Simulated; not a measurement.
# Al2B2Br6, PBEsol: a self-consistent calculation at fixed positions

Program: an electronic-structure code (development build), plane waves with its own PAW datasets. The cell is a known structure type with other elements put in, then strained and with its atoms displaced. It was generated, and needn't be a real material.

## Input

Lengths are in Å, energies in eV and positions fractional. Keys for the starting density, mixing and convergence are left out.

```yaml
crystal:
  lattice:
    - [6.311265, 0.057156, -0.118924]
    - [-3.106134, 5.438633, 0.152026]
    - [-3.261197, 1.903532, 6.428267]
  atoms:
    - { symbol: Al, position: [0.000599, 0.006104, 0.996644] }
    - { symbol: Al, position: [0.511222, 0.493061, 0.504481] }
    - { symbol: B, position: [0.19057, 0.722142, 0.726558] }
    - { symbol: B, position: [0.75891, 0.269441, 0.254969] }
    - { symbol: Br, position: [0.971518, 0.778609, 0.759866] }
    - { symbol: Br, position: [0.236859, 0.453755, 0.743761] }
    - { symbol: Br, position: [0.537135, 0.06978, 0.736785] }
    - { symbol: Br, position: [0.075837, 0.24424, 0.258061] }
    - { symbol: Br, position: [0.746796, 0.573918, 0.219683] }
    - { symbol: Br, position: [0.426988, 0.919852, 0.252502] }
kpoints:
  mp_grid: { grid: [4, 4, 3], shift: [0.0, 0.0, 0.0] }
magnetization:
  spin_polarized: false
scf:
  occupations: { method: methfessel_paxton, width: 0.0537 }
  lower_state_search: "off"
hamiltonian:
  pseudopotentials: { kind: paw }
  xc: pbesol
basis:
  ecutwfc: 420
```

## Result

- Free energy: -17768.2862 eV per cell, -1776.8286 eV per atom (its zero depends on the PAW datasets)
- Energy extrapolated to zero smearing: -17768.2860 eV per cell
- Valence electrons: 54
- k-points at the start of the run: 26
- Spin: not polarised

Electrons near each atom are the smooth valence density's integral over a sphere (radii in Å: Al 1.40, B 1.15, Br 1.40). The spheres may overlap, only waves up to 11 Å⁻¹ are summed, and the values aren't ionic charges.

| Atom | Electrons |
|---|---|
| Al 1 | 2.03 |
| Al 2 | 2.02 |
| B 3 | 3.42 |
| B 4 | 2.86 |
| Br 5 | 6.46 |
| Br 6 | 6.37 |
| Br 7 | 6.17 |
| Br 8 | 6.15 |
| Br 9 | 6.33 |
| Br 10 | 6.14 |

Long-wave Fourier components of the smooth valence density, as its integral over the cell times exp(-iG·r), in electrons:

| h k l | d, Å | Re | Im |
|---|---|---|---|
| 0 0 1 | 6.332 | -0.14 | 0.16 |
| 1 -1 -1 | 5.281 | -0.06 | 0.59 |
| 1 0 0 | 5.268 | 1.29 | -2.25 |
| 0 1 0 | 5.203 | 0.15 | 0.89 |
| 0 1 1 | 4.809 | -3.87 | 1.22 |
| 1 0 -1 | 4.799 | -3.95 | 0.07 |
| 1 -1 0 | 4.607 | -3.60 | -1.29 |
| 1 -1 -2 | 3.664 | 8.05 | 0.10 |
| 1 0 1 | 3.568 | 7.50 | 1.92 |
| 0 1 -1 | 3.524 | 5.31 | 0.40 |
| 1 1 0 | 3.181 | -4.04 | 0.22 |
| 0 1 2 | 3.171 | 0.46 | 0.53 |
| 0 0 2 | 3.166 | -19.2 | -1.41 |
| 2 -1 -1 | 3.154 | -3.40 | 0.98 |

This state isn't known to be the ground state.
